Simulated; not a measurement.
# Ni6Ta2, PBE: a self-consistent calculation at fixed positions

Program: an electronic-structure code (development build), plane waves with its own PAW datasets. The cell is a known structure type with other elements put in, at an estimated volume. It was generated, and needn't be a real material.

## Input

Lengths are in Å, energies in eV and positions fractional. Keys for the starting density, mixing and convergence are left out.

```yaml
crystal:
  lattice:
    - [5.138782, 0.0, 0.0]
    - [0.0, 4.290436, 0.0]
    - [0.0, 0.0, 4.513685]
  atoms:
    - { symbol: Ni, position: [0.25, 0.0, 0.157] }
    - { symbol: Ni, position: [0.75, 0.0, 0.157] }
    - { symbol: Ni, position: [0.75, 0.5, 0.843] }
    - { symbol: Ni, position: [0.25, 0.5, 0.843] }
    - { symbol: Ni, position: [0.0, 0.5, 0.343] }
    - { symbol: Ni, position: [0.5, 0.0, 0.657] }
    - { symbol: Ta, position: [0.0, 0.0, 0.657] }
    - { symbol: Ta, position: [0.5, 0.5, 0.343] }
kpoints:
  mp_grid: { grid: [4, 4, 4], shift: [0.0, 0.0, 0.0] }
magnetization:
  spin_polarized: false
scf:
  occupations: { method: tetrahedron }
  lower_state_search: "off"
hamiltonian:
  pseudopotentials: { kind: paw }
  xc: pbe
basis:
  ecutwfc: 420
```

## Result

- Free energy: -54905.6781 eV per cell, -6863.2098 eV per atom (its zero depends on the PAW datasets)
- Valence electrons: 134
- k-points at the start of the run: 27
- Spin: not polarised

Electrons near each atom are the smooth valence density's integral over a sphere (radii in Å: Ni 1.38, Ta 1.40). The spheres may overlap, only waves up to 11 Å⁻¹ are summed, and the values aren't ionic charges.

| Atom | Electrons |
|---|---|
| Ni 1 | 17.99 |
| Ni 2 | 17.99 |
| Ni 3 | 17.99 |
| Ni 4 | 17.99 |
| Ni 5 | 18.00 |
| Ni 6 | 18.00 |
| Ta 7 | 11.40 |
| Ta 8 | 11.40 |

Long-wave Fourier components of the smooth valence density, as its integral over the cell times exp(-iG·r), in electrons:

| h k l | d, Å | Re | Im |
|---|---|---|---|
| 0 0 1 | 4.514 | 7.05 | 0.00 |
| 1 0 1 | 3.391 | 0.00 | -11.5 |
| 1 0 -1 | 3.391 | 0.00 | 11.5 |
| 1 1 0 | 3.293 | -13.9 | 0.00 |
| 1 -1 0 | 3.293 | -13.9 | 0.00 |
| 0 1 1 | 3.110 | 0.00 | -11.8 |
| 0 1 -1 | 3.110 | 0.00 | 11.8 |
| 1 1 1 | 2.660 | 7.97 | 0.00 |
| 1 1 -1 | 2.660 | 7.97 | 0.00 |
| 1 -1 1 | 2.660 | 7.97 | 0.00 |
| 1 -1 -1 | 2.660 | 7.97 | 0.00 |
| 2 0 0 | 2.569 | -14.3 | 0.00 |
| 0 0 2 | 2.257 | -30.2 | 0.00 |
| 2 0 1 | 2.233 | -42.4 | 0.00 |

This state isn't known to be the ground state.
